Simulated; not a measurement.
# Pb2Sb2O4Cl2, a composed functional: a self-consistent calculation at fixed positions

Program: an electronic-structure code (development build), plane waves with its own PAW datasets. The cell is a known structure type with other elements put in, at an estimated volume, with no exact symmetry. It was generated, and needn't be a real material.

## Input

Lengths are in Å, energies in eV and positions fractional. Keys for the starting density, mixing and convergence are left out.

```yaml
crystal:
  lattice:
    - [5.57312313, -0.0083092, 0.00880625]
    - [2.79564158, -6.12046588, 0.01247271]
    - [-0.00856267, 0.00718045, -5.47853964]
  atoms:
    - { symbol: Pb, position: [0.384192, 0.239774, 0.748268] }
    - { symbol: Pb, position: [0.615008, 0.761435, 0.246811] }
    - { symbol: Sb, position: [0.085847, 0.840286, 0.753145] }
    - { symbol: Sb, position: [0.908636, 0.161251, 0.250469] }
    - { symbol: O, position: [0.221848, 0.000686, 0.005294] }
    - { symbol: O, position: [0.786232, 0.006178, 0.500837] }
    - { symbol: O, position: [0.788017, 0.999504, 0.999215] }
    - { symbol: O, position: [0.22954, 0.003249, 0.505805] }
    - { symbol: Cl, position: [0.740803, 0.501634, 0.737328] }
    - { symbol: Cl, position: [0.257804, 0.487014, 0.247964] }
kpoints:
  mp_grid: { grid: [4, 3, 4], shift: [0.0, 0.5, 0.0] }
magnetization:
  spin_polarized: false
scf:
  occupations: { method: fermi_dirac }
  lower_state_search: "off"
hamiltonian:
  pseudopotentials: { kind: paw }
  xc: { exchange: { slater: 0.79, b88: 0.21 }, correlation: lda }
basis:
  ecutwfc: 420
```

## Result

- Free energy: -40512.4329 eV per cell, -4051.2433 eV per atom (its zero depends on the PAW datasets)
- Energy extrapolated to zero smearing: -40512.4329 eV per cell
- Valence electrons: 96
- k-points at the start of the run: 26
- Spin: not polarised

Electrons near each atom are the smooth valence density's integral over a sphere (radii in Å: Pb 1.40, Sb 1.40, O 0.95, Cl 1.28). The spheres may overlap, only waves up to 11 Å⁻¹ are summed, and the values aren't ionic charges.

| Atom | Electrons |
|---|---|
| Pb 1 | 11.81 |
| Pb 2 | 11.80 |
| Sb 3 | 13.29 |
| Sb 4 | 13.33 |
| O 5 | 5.68 |
| O 6 | 5.71 |
| O 7 | 5.72 |
| O 8 | 5.66 |
| Cl 9 | 6.17 |
| Cl 10 | 6.17 |

Long-wave Fourier components of the smooth valence density, as its integral over the cell times exp(-iG·r), in electrons:

| h k l | d, Å | Re | Im |
|---|---|---|---|
| 0 1 0 | 6.116 | 25.6 | -0.85 |
| 0 0 1 | 5.479 | -0.08 | 0.06 |
| 1 1 0 | 5.077 | 10.4 | 0.04 |
| 1 0 0 | 5.066 | 7.71 | 0.12 |
| 0 1 -1 | 4.086 | 0.08 | 0.70 |
| 0 1 1 | 4.075 | 0.78 | 0.86 |
| 1 1 -1 | 3.731 | 12.9 | 0.14 |
| 1 0 -1 | 3.723 | -13.4 | -0.49 |
| 1 1 1 | 3.717 | -12.4 | 0.69 |
| 1 0 1 | 3.716 | 14.1 | -0.16 |
| 1 2 0 | 3.295 | 16.5 | -0.29 |
| 1 -1 0 | 3.286 | 14.2 | -0.07 |
| 0 2 0 | 3.058 | 2.47 | 0.16 |
| 1 2 -1 | 2.829 | 33.8 | 0.39 |

This state isn't known to be the ground state.
